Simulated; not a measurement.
# Mo4Li4S8, PBE: a self-consistent calculation at fixed positions

Program: an electronic-structure code (development build), plane waves with its own PAW datasets. The cell is a slab in vacuum. It was generated, and needn't be a real material.

## Input

Lengths are in Å, energies in eV and positions fractional. Keys for the starting density, mixing and convergence are left out.

```yaml
crystal:
  lattice:
    - [6.385749, 0.0, 0.0]
    - [0.24287, -6.449057, 0.0]
    - [0.0, 0.0, 14.488255]
  atoms:
    - { symbol: Mo, position: [0.492127, 0.592412, 0.316065] }
    - { symbol: Mo, position: [0.509965, 0.081904, 0.290476] }
    - { symbol: Li, position: [0.009961, 0.805943, 0.100154] }
    - { symbol: Li, position: [0.035573, 0.376023, 0.096094] }
    - { symbol: Mo, position: [0.522178, 0.865732, 0.044632] }
    - { symbol: Mo, position: [0.521286, 0.31562, 0.129594] }
    - { symbol: S, position: [0.795805, 0.580538, 0.13987] }
    - { symbol: S, position: [0.270033, 0.63369, 0.055945] }
    - { symbol: S, position: [0.805151, 0.280355, 0.38891] }
    - { symbol: S, position: [0.244305, 0.329542, 0.245857] }
    - { symbol: S, position: [0.775046, 0.039512, 0.142522] }
    - { symbol: S, position: [0.274055, 0.17602, 0.026248] }
    - { symbol: S, position: [0.814056, 0.816227, 0.388431] }
    - { symbol: S, position: [0.319782, 0.886238, 0.211404] }
    - { symbol: Li, position: [0.054332, 0.535589, 0.305491] }
    - { symbol: Li, position: [0.99677, 0.101995, 0.284473] }
kpoints:
  mp_grid: { grid: [3, 3, 1], shift: [0.5, 0.5, 0.0] }
magnetization:
  spin_polarized: false
scf:
  occupations: { method: fermi_dirac }
  lower_state_search: "off"
hamiltonian:
  pseudopotentials: { kind: paw }
  xc: pbe
basis:
  ecutwfc: 420
```

## Result

- Free energy: -27860.4923 eV per cell, -1741.2808 eV per atom (its zero depends on the PAW datasets)
- Energy extrapolated to zero smearing: -27860.2088 eV per cell
- Valence electrons: 116
- k-points at the start of the run: 5
- Spin: not polarised

Electrons near each atom are the smooth valence density's integral over a sphere (radii in Å: Mo 1.40, Li 1.40, S 1.32). The spheres may overlap, only waves up to 11 Å⁻¹ are summed, and the values aren't ionic charges.

| Atom | Electrons |
|---|---|
| Mo 1 | 12.18 |
| Mo 2 | 12.73 |
| Li 3 | 3.64 |
| Li 4 | 3.41 |
| Mo 5 | 12.53 |
| Mo 6 | 12.66 |
| S 7 | 5.40 |
| S 8 | 5.51 |
| S 9 | 5.13 |
| S 10 | 5.63 |
| S 11 | 5.50 |
| S 12 | 5.36 |
| S 13 | 5.08 |
| S 14 | 5.60 |
| Li 15 | 3.18 |
| Li 16 | 3.08 |

Long-wave Fourier components of the smooth valence density, as the integral over the cell of the density times exp(-iG·r), in electrons:

| h k l | d, Å | Re | Im |
|---|---|---|---|
| 0 0 1 | 14.488 | 27.6 | -78.8 |
| 0 0 2 | 7.244 | -13.3 | -13.8 |
| 0 1 0 | 6.449 | 3.97 | -2.78 |
| 1 0 0 | 6.381 | -35.1 | 1.59 |
| 0 1 1 | 5.892 | -1.03 | 0.91 |
| 0 1 -1 | 5.892 | 10.1 | 1.60 |
| 1 0 1 | 5.840 | -9.58 | 15.0 |
| 1 0 -1 | 5.840 | -14.3 | -33.6 |
| 0 0 3 | 4.829 | 17.9 | -14.9 |
| 0 1 2 | 4.817 | -0.49 | 7.73 |
| 0 1 -2 | 4.817 | 5.85 | 9.96 |
| 1 0 2 | 4.788 | 2.89 | 5.35 |
| 1 0 -2 | 4.788 | 10.5 | -2.72 |
| 1 1 0 | 4.624 | -7.27 | 4.19 |

This state isn't known to be the ground state.
